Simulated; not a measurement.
# CrO2Pt, PBE: a self-consistent calculation at fixed positions

Program: an electronic-structure code (development build), plane waves with its own PAW datasets. The cell is a known structure type with other elements put in, at an estimated volume. It was generated, and needn't be a real material.

## Input

Lengths are in Å, energies in eV and positions fractional. Keys for the starting density, mixing and convergence are left out.

```yaml
crystal:
  lattice:
    - [2.92266146, 0.0, 0.0]
    - [-1.46133123, 2.5311029, 0.0]
    - [0.0, -1.6873989, 6.04114673]
  atoms:
    - { symbol: Cr, position: [0.5, 0.0, 0.5], spin: 3, spin_axis: [1.0, 0.0, 0.0] }
    - { symbol: O, position: [0.1119, 0.2238, 0.3357] }
    - { symbol: O, position: [0.8881, 0.7762, 0.6643] }
    - { symbol: Pt, position: [0.0, 0.0, 0.0] }
kpoints:
  mp_grid: { grid: [7, 7, 3], shift: [0.0, 0.0, 0.5] }
magnetization:
  noncollinear: true
  spin_orbit: false
  spin_spiral: { q: [0.2, 0.0, 0.0] }
scf:
  occupations: { method: cold, width: 0.2027 }
hamiltonian:
  pseudopotentials: { kind: paw }
  xc: pbe
basis:
  ecutwfc: 420
```

## Result

- Free energy: -17035.9437 eV per cell, -4258.9859 eV per atom (its zero depends on the PAW datasets)
- Energy extrapolated to zero smearing: -17035.9561 eV per cell
- Valence electrons: 44
- k-points at the start of the run: 74
- Spin: spinor wavefunctions

Electrons near each atom are the smooth valence density's integral over a sphere (radii in Å: Cr 1.40, O 0.95, Pt 1.40). The spheres may overlap, only waves up to 11 Å⁻¹ are summed, and the values aren't ionic charges. The spin moments are the program's own, under a smooth weight round each atom that overlaps its neighbours', so an atom can show some of a neighbour's spin and they needn't add up to the total. Each is in the spiral's frame at its atom.

| Atom | Electrons | Spin moment (x, y, z), μB |
|---|---|---|
| Cr 1 | 14.42 | 2.54, 0.00, 0.00 |
| O 2 | 5.80 | 0.35, 0.03, 0.00 |
| O 3 | 5.80 | 0.35, -0.03, 0.00 |
| Pt 4 | 16.97 | 0.04, 0.00, 0.00 |

Long-wave Fourier components of the smooth valence density, as its integral over the cell times exp(-iG·r), in electrons:

| h k l | d, Å | Re | Im |
|---|---|---|---|
| 0 0 1 | 6.041 | -2.39 | 0.00 |
| 0 0 2 | 3.021 | 16.2 | 0.00 |
| 1 0 0 | 2.507 | 6.49 | 0.00 |
| 0 1 -1 | 2.507 | 6.53 | 0.00 |
| 1 -1 0 | 2.507 | 6.53 | 0.00 |
| 1 0 -1 | 2.438 | 17.8 | 0.00 |
| 0 1 0 | 2.438 | 17.8 | 0.00 |
| 1 -1 1 | 2.438 | 17.8 | 0.00 |
| 1 0 1 | 2.210 | 8.35 | 0.00 |
| 0 1 -2 | 2.210 | 8.37 | 0.00 |
| 1 -1 -1 | 2.210 | 8.37 | 0.00 |
| 1 0 -2 | 2.075 | -6.02 | 0.00 |
| 0 1 1 | 2.075 | -5.99 | 0.00 |
| 1 -1 2 | 2.075 | -5.99 | 0.00 |

This state isn't known to be the ground state.
